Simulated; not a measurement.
# Rh2LaSi2, HSE06: a self-consistent calculation at fixed positions

Program: an electronic-structure code (development build), plane waves with its own PAW datasets. The cell is a known structure type with other elements put in, then strained and with its atoms displaced. It was generated, and needn't be a real material.

## Input

Lengths are in Å, energies in eV and positions fractional. Keys for the starting density, mixing and convergence are left out.

```yaml
crystal:
  lattice:
    - [-0.038474, 4.046706, -0.070197]
    - [4.15396, -0.038474, 0.008556]
    - [2.047216, 2.090488, -4.823955]
  atoms:
    - { symbol: Rh, position: [0.751856, 0.24585, 0.500961], spin: 1.0 }
    - { symbol: Rh, position: [0.241781, 0.74215, 0.508028], spin: -1.0 }
    - { symbol: La, position: [0.997132, 0.999476, 0.009235], spin: 0.0 }
    - { symbol: Si, position: [0.376578, 0.373475, 0.252097], spin: 0.0 }
    - { symbol: Si, position: [0.616664, 0.605836, 0.759642], spin: 0.0 }
kpoints:
  mp_grid: { grid: [3, 3, 2], shift: [0, 0, 0] }
magnetization:
  spin_polarized: true
scf:
  occupations: { method: fermi_dirac }
hamiltonian:
  pseudopotentials: { kind: paw }
  xc: hse06
basis:
  ecutwfc: 420
```

## Result

The hybrid ran on the mesh above. Its free energy and density were then corrected to a 5×5×4 mesh, by adding the change that a PBE run showed between the two meshes.

- Free energy: -20342.3593 eV per cell, -4068.4719 eV per atom (its zero depends on the PAW datasets)
- Valence electrons: 53
- k-points at the start of the run: 10
- Spin: collinear
- Total spin moment of the cell: about -0.3 μB

Electrons near each atom are the smooth valence density's integral over a sphere (radii in Å: Rh 1.40, La 1.40, Si 1.40). The spheres may overlap, only waves up to 11 Å⁻¹ are summed, and the values aren't ionic charges. The spin moments are the program's own, from other spheres that don't overlap.

| Atom | Electrons | Spin moment, μB |
|---|---|---|
| Rh 1 | 16.69 | -0.12 |
| Rh 2 | 16.69 | -0.12 |
| La 3 | 8.31 | -0.03 |
| Si 4 | 4.03 | -0.01 |
| Si 5 | 4.01 | -0.01 |

Long-wave Fourier components of the smooth valence density, as its integral over the cell times exp(-iG·r), in electrons:

| h k l | d, Å | Re | Im |
|---|---|---|---|
| 0 0 1 | 4.791 | -20.8 | 0.37 |
| 0 1 0 | 3.816 | 2.63 | -0.18 |
| 0 1 1 | 3.806 | 2.87 | -0.39 |
| 1 0 1 | 3.774 | 2.81 | -0.18 |
| 1 0 0 | 3.680 | 3.70 | 0.06 |
| 1 -1 0 | 2.925 | -15.3 | 0.33 |
| 1 1 1 | 2.871 | -15.1 | -0.64 |
| 1 0 2 | 2.551 | 3.43 | -0.32 |
| 0 1 -1 | 2.537 | 4.20 | 0.29 |
| 1 -1 1 | 2.528 | 21.0 | -0.96 |
| 0 1 2 | 2.527 | 4.19 | -0.33 |
| 1 1 2 | 2.487 | 20.4 | -0.23 |
| 1 -1 -1 | 2.466 | 20.2 | 0.38 |
| 1 0 -1 | 2.465 | 2.32 | 0.19 |

This state isn't known to be the ground state.
